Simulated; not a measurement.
# S8Ba4Cd4, a composed functional: a self-consistent calculation at fixed positions

Program: an electronic-structure code (development build), plane waves with its own PAW datasets. The cell is strained, with displaced atoms. It was generated, and needn't be a real material.

## Input

Lengths are in Å, energies in eV and positions fractional. Keys for the starting density, mixing and convergence are left out.

```yaml
crystal:
  lattice:
    - [7.1643, 0.016799, -0.041699]
    - [0.009618, 4.135133, 0.001715]
    - [-0.079747, 0.00573, 13.79585]
  atoms:
    - { symbol: S, position: [0.408804, 0.276659, 0.265163] }
    - { symbol: S, position: [0.125773, 0.76403, 0.749774] }
    - { symbol: S, position: [0.885308, 0.262076, 0.241845] }
    - { symbol: S, position: [0.602101, 0.789034, 0.756073] }
    - { symbol: Ba, position: [0.136591, 0.743035, 0.363462] }
    - { symbol: Ba, position: [0.358821, 0.244027, 0.868251] }
    - { symbol: Ba, position: [0.603721, 0.785182, 0.125998] }
    - { symbol: Ba, position: [0.890581, 0.302689, 0.63338] }
    - { symbol: S, position: [0.237708, 0.724673, 0.022681] }
    - { symbol: S, position: [0.275455, 0.194666, 0.528446] }
    - { symbol: S, position: [0.766606, 0.699194, 0.457901] }
    - { symbol: S, position: [0.768587, 0.305368, 0.962967] }
    - { symbol: Cd, position: [0.135695, 0.18705, 0.103667] }
    - { symbol: Cd, position: [0.384834, 0.714549, 0.63503] }
    - { symbol: Cd, position: [0.628505, 0.235164, 0.382467] }
    - { symbol: Cd, position: [0.908861, 0.722458, 0.892762] }
kpoints:
  mp_grid: { grid: [3, 4, 2], shift: [0.5, 0.0, 0.0] }
magnetization:
  spin_polarized: false
scf:
  occupations: { method: fermi_dirac, width: 0.1225 }
  lower_state_search: "off"
hamiltonian:
  pseudopotentials: { kind: paw }
  xc: { exchange: r2scan, correlation: pbesol }
basis:
  ecutwfc: 500
```

## Result

- Free energy: -64299.5421 eV per cell, -4018.7214 eV per atom (its zero depends on the PAW datasets)
- Energy extrapolated to zero smearing: -64299.5421 eV per cell
- Valence electrons: 168
- k-points at the start of the run: 14
- Spin: not polarised

Electrons near each atom are the smooth valence density's integral over a sphere (radii in Å: S 1.32, Ba 1.40, Cd 1.40). The spheres may overlap, only waves up to 11 Å⁻¹ are summed, and the values aren't ionic charges.

| Atom | Electrons |
|---|---|
| S 1 | 5.54 |
| S 2 | 5.52 |
| S 3 | 5.37 |
| S 4 | 5.49 |
| Ba 5 | 7.38 |
| Ba 6 | 7.40 |
| Ba 7 | 7.36 |
| Ba 8 | 7.36 |
| S 9 | 5.52 |
| S 10 | 5.36 |
| S 11 | 5.46 |
| S 12 | 5.50 |
| Cd 13 | 18.72 |
| Cd 14 | 18.84 |
| Cd 15 | 18.89 |
| Cd 16 | 18.82 |

Long-wave Fourier components of the smooth valence density, as the integral over the cell of the density times exp(-iG·r), in electrons:

| h k l | d, Å | Re | Im |
|---|---|---|---|
| 0 0 1 | 13.795 | 3.91 | 1.99 |
| 1 0 0 | 7.164 | 0.78 | -4.93 |
| 0 0 2 | 6.898 | 3.64 | 2.81 |
| 1 0 -1 | 6.388 | 21.9 | -6.00 |
| 1 0 1 | 6.328 | 31.2 | -2.99 |
| 1 0 -2 | 4.998 | 40.8 | -2.39 |
| 1 0 2 | 4.940 | -26.3 | 4.75 |
| 0 0 3 | 4.598 | 11.5 | -4.59 |
| 0 1 0 | 4.135 | -0.86 | 1.00 |
| 0 1 1 | 3.962 | -33.7 | -5.56 |
| 0 1 -1 | 3.960 | 41.8 | 10.5 |
| 1 0 -3 | 3.890 | -10.9 | -7.35 |
| 1 0 3 | 3.849 | -17.6 | 3.23 |
| 1 1 0 | 3.589 | 3.28 | -2.99 |

This state isn't known to be the ground state.
